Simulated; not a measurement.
# Nb2Br10, r2SCAN with spin-orbit coupling: a self-consistent calculation at fixed positions

Program: an electronic-structure code (development build), plane waves with its own PAW datasets. The cell is strained, with displaced atoms. It was generated, and needn't be a real material.

## Input

Lengths are in Å, energies in eV and positions fractional. Keys for the starting density, mixing and convergence are left out.

```yaml
crystal:
  lattice:
    - [6.333402, -0.226989, -0.072862]
    - [-3.26027, 6.206854, 0.154881]
    - [-0.12273, -3.227991, 8.756121]
  atoms:
    - { symbol: Nb, position: [0.904338, 0.794336, 0.277303] }
    - { symbol: Nb, position: [0.095929, 0.230654, 0.73058] }
    - { symbol: Br, position: [0.23759, 0.186904, 0.448056] }
    - { symbol: Br, position: [0.746389, 0.796871, 0.539416] }
    - { symbol: Br, position: [0.127659, 0.608663, 0.352927] }
    - { symbol: Br, position: [0.882774, 0.379356, 0.656626] }
    - { symbol: Br, position: [0.69145, 0.001288, 0.261851] }
    - { symbol: Br, position: [0.304925, 0.007161, 0.751698] }
    - { symbol: Br, position: [0.543584, 0.417556, 0.167657] }
    - { symbol: Br, position: [0.451523, 0.566836, 0.831831] }
    - { symbol: Br, position: [0.08192, 0.802984, 0.068101] }
    - { symbol: Br, position: [0.915021, 0.18279, 0.93257] }
kpoints:
  mp_grid: { grid: [4, 3, 2], shift: [0.0, 0.5, 0.5] }
magnetization:
  noncollinear: true
  spin_orbit: true
scf:
  occupations: { method: fermi_dirac }
hamiltonian:
  pseudopotentials: { kind: paw_fr }
  xc: r2scan
basis:
  ecutwfc: 500
```

## Result

- Free energy: -37021.3763 eV per cell, -3085.1147 eV per atom (its zero depends on the PAW datasets)
- Energy extrapolated to zero smearing: -37021.3759 eV per cell
- Valence electrons: 96
- k-points at the start of the run: 12
- Spin: spinor wavefunctions, with every site's spin moment under 0.01 μB

Electrons near each atom are the smooth valence density's integral over a sphere (radii in Å: Nb 1.40, Br 1.40). The spheres may overlap, only waves up to 11 Å⁻¹ are summed, and the values aren't ionic charges.

| Atom | Electrons |
|---|---|
| Nb 1 | 11.46 |
| Nb 2 | 11.72 |
| Br 3 | 6.21 |
| Br 4 | 6.18 |
| Br 5 | 6.10 |
| Br 6 | 6.24 |
| Br 7 | 6.14 |
| Br 8 | 6.13 |
| Br 9 | 6.17 |
| Br 10 | 6.28 |
| Br 11 | 6.24 |
| Br 12 | 6.26 |

Long-wave Fourier components of the smooth valence density, as the integral over the cell of the density times exp(-iG·r), in electrons:

| h k l | d, Å | Re | Im |
|---|---|---|---|
| 0 0 1 | 8.815 | -5.64 | -0.23 |
| 0 1 -1 | 5.758 | -24.2 | 0.73 |
| 0 1 0 | 5.750 | 4.86 | -1.00 |
| 1 -1 0 | 5.685 | 16.9 | 1.53 |
| 1 0 0 | 5.411 | 19.9 | -0.46 |
| 1 -1 1 | 5.103 | -17.5 | -1.63 |
| 1 0 -1 | 5.034 | -16.0 | -0.78 |
| 1 -1 -1 | 4.508 | 10.8 | 0.03 |
| 0 0 2 | 4.407 | -20.7 | 2.42 |
| 1 0 1 | 4.280 | 8.10 | -0.14 |
| 0 1 -2 | 4.233 | 1.81 | 0.47 |
| 0 1 1 | 4.223 | 18.9 | -2.21 |
| 1 0 -2 | 3.766 | -8.93 | -0.12 |
| 1 -1 2 | 3.737 | -10.0 | 0.35 |

This state isn't known to be the ground state.
